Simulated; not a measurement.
# InF, PBE0: a self-consistent calculation at fixed positions

Program: an electronic-structure code (development build), plane waves with its own PAW datasets. The cell is a known structure type with other elements put in, then strained and with its atoms displaced. It was generated, and needn't be a real material.

## Input

Lengths are in Å, energies in eV and positions fractional. Keys for the starting density, mixing and convergence are left out.

```yaml
crystal:
  lattice:
    - [0.008221, 2.790053, 2.79666]
    - [2.796013, 0.004487, 2.800395]
    - [2.822801, 2.820575, -0.022301]
  atoms:
    - { symbol: In, position: [0.963536, 0.030291, 0.99044] }
    - { symbol: F, position: [0.217263, 0.246643, 0.276449] }
kpoints:
  mp_grid: { grid: [3, 3, 3], shift: [0, 0, 0] }
magnetization:
  spin_polarized: false
scf:
  occupations: { method: fermi_dirac }
hamiltonian:
  pseudopotentials: { kind: paw }
  xc: pbe0
basis:
  ecutwfc: 420
```

## Result

The hybrid ran on the mesh above. Its free energy and density were then corrected to a 6×6×6 mesh, by adding the change that a PBE run showed between the two meshes.

- Free energy: -6409.1570 eV per cell, -3204.5785 eV per atom (its zero depends on the PAW datasets)
- Valence electrons: 20
- k-points at the start of the run: 14
- Spin: not polarised

Electrons near each atom are the smooth valence density's integral over a sphere (radii in Å: In 1.40, F 0.96). The spheres may overlap, only waves up to 11 Å⁻¹ are summed, and the values aren't ionic charges.

| Atom | Electrons |
|---|---|
| In 1 | 11.28 |
| F 2 | 6.72 |

Long-wave Fourier components of the smooth valence density, as its integral over the cell times exp(-iG·r), in electrons:

| h k l | d, Å | Re | Im |
|---|---|---|---|
| 0 0 1 | 3.271 | 7.15 | -5.22 |
| 1 1 1 | 3.236 | 7.66 | 6.53 |
| 0 1 0 | 3.229 | 8.02 | -7.24 |
| 1 0 0 | 3.224 | 8.99 | -3.80 |
| 1 1 0 | 2.809 | 1.96 | -0.92 |
| 0 1 1 | 2.805 | 1.81 | -0.16 |
| 1 0 1 | 2.803 | 1.53 | 1.82 |
| 1 1 2 | 1.995 | 8.69 | 0.34 |
| 0 1 -1 | 1.994 | 8.54 | -0.44 |
| 1 0 -1 | 1.992 | 8.41 | 2.25 |
| 1 2 1 | 1.979 | 8.64 | -0.11 |
| 2 1 1 | 1.975 | 8.26 | 2.55 |
| 1 -1 0 | 1.970 | 8.15 | 2.64 |
| 1 1 -1 | 1.703 | 4.92 | -3.07 |

This state isn't known to be the ground state.
